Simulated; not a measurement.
# Ge4N4O2, r2SCAN: a self-consistent calculation at fixed positions

Program: an electronic-structure code (development build), plane waves with its own PAW datasets. The cell matches entry 1001314 of the Crystallography Open Database, at 0.962 times its volume per atom.

## Input

Lengths are in Å, energies in eV and positions fractional. Keys for the starting density, mixing and convergence are left out.

```yaml
crystal:
  lattice:
    - [4.57054758, 2.81655491, 0.0]
    - [4.57054758, -2.81655491, 0.0]
    - [0.0, 0.0, -5.00830546]
  atoms:
    - { symbol: Ge, position: [0.314, 0.028, 0.63] }
    - { symbol: Ge, position: [0.686, 0.972, 0.13] }
    - { symbol: Ge, position: [0.972, 0.686, 0.63] }
    - { symbol: Ge, position: [0.028, 0.314, 0.13] }
    - { symbol: "N", position: [0.338, 0.052, 0.286] }
    - { symbol: "N", position: [0.662, 0.948, 0.786] }
    - { symbol: "N", position: [0.948, 0.662, 0.286] }
    - { symbol: "N", position: [0.052, 0.338, 0.786] }
    - { symbol: O, position: [0.276, 0.724, 0.77] }
    - { symbol: O, position: [0.724, 0.276, 0.27] }
kpoints:
  mp_grid: { grid: [4, 4, 4], shift: [0.0, 0.0, 0.5] }
magnetization:
  spin_polarized: false
scf:
  occupations: { method: fermi_dirac }
  lower_state_search: "off"
hamiltonian:
  pseudopotentials: { kind: paw }
  xc: r2scan
basis:
  ecutwfc: 500
```

## Result

- Free energy: -19888.1482 eV per cell, -1988.8148 eV per atom (its zero depends on the PAW datasets)
- Energy extrapolated to zero smearing: -19888.1482 eV per cell
- Valence electrons: 88
- k-points at the start of the run: 14
- Spin: not polarised

Electrons near each atom are the smooth valence density's integral over a sphere (radii in Å: Ge 1.40, N 1.02, O 0.95). The spheres may overlap, only waves up to 11 Å⁻¹ are summed, and the values aren't ionic charges.

| Atom | Electrons |
|---|---|
| Ge 1 | 14.46 |
| Ge 2 | 14.46 |
| Ge 3 | 14.46 |
| Ge 4 | 14.46 |
| N 5 | 5.26 |
| N 6 | 5.26 |
| N 7 | 5.26 |
| N 8 | 5.26 |
| O 9 | 5.69 |
| O 10 | 5.69 |

Long-wave Fourier components of the smooth valence density, as its integral over the cell times exp(-iG·r), in electrons:

| h k l | d, Å | Re | Im |
|---|---|---|---|
| 0 1 0 | 4.796 | 15.5 | 0.00 |
| 1 0 0 | 4.796 | 15.5 | 0.00 |
| 1 1 0 | 4.571 | -27.3 | 0.00 |
| 0 1 1 | 3.464 | -16.5 | -10.0 |
| 0 1 -1 | 3.464 | 16.5 | -10.0 |
| 1 0 1 | 3.464 | 16.5 | 10.0 |
| 1 0 -1 | 3.464 | -16.5 | 10.0 |
| 1 -1 0 | 2.817 | -19.5 | 0.00 |
| 1 2 0 | 2.680 | -30.5 | 0.00 |
| 2 1 0 | 2.680 | -30.5 | 0.00 |
| 0 0 2 | 2.504 | -20.7 | -27.1 |
| 1 -1 1 | 2.455 | 10.6 | 25.6 |
| 1 -1 -1 | 2.455 | -10.6 | 25.6 |
| 0 2 0 | 2.398 | -1.25 | 0.00 |

This state isn't known to be the ground state.
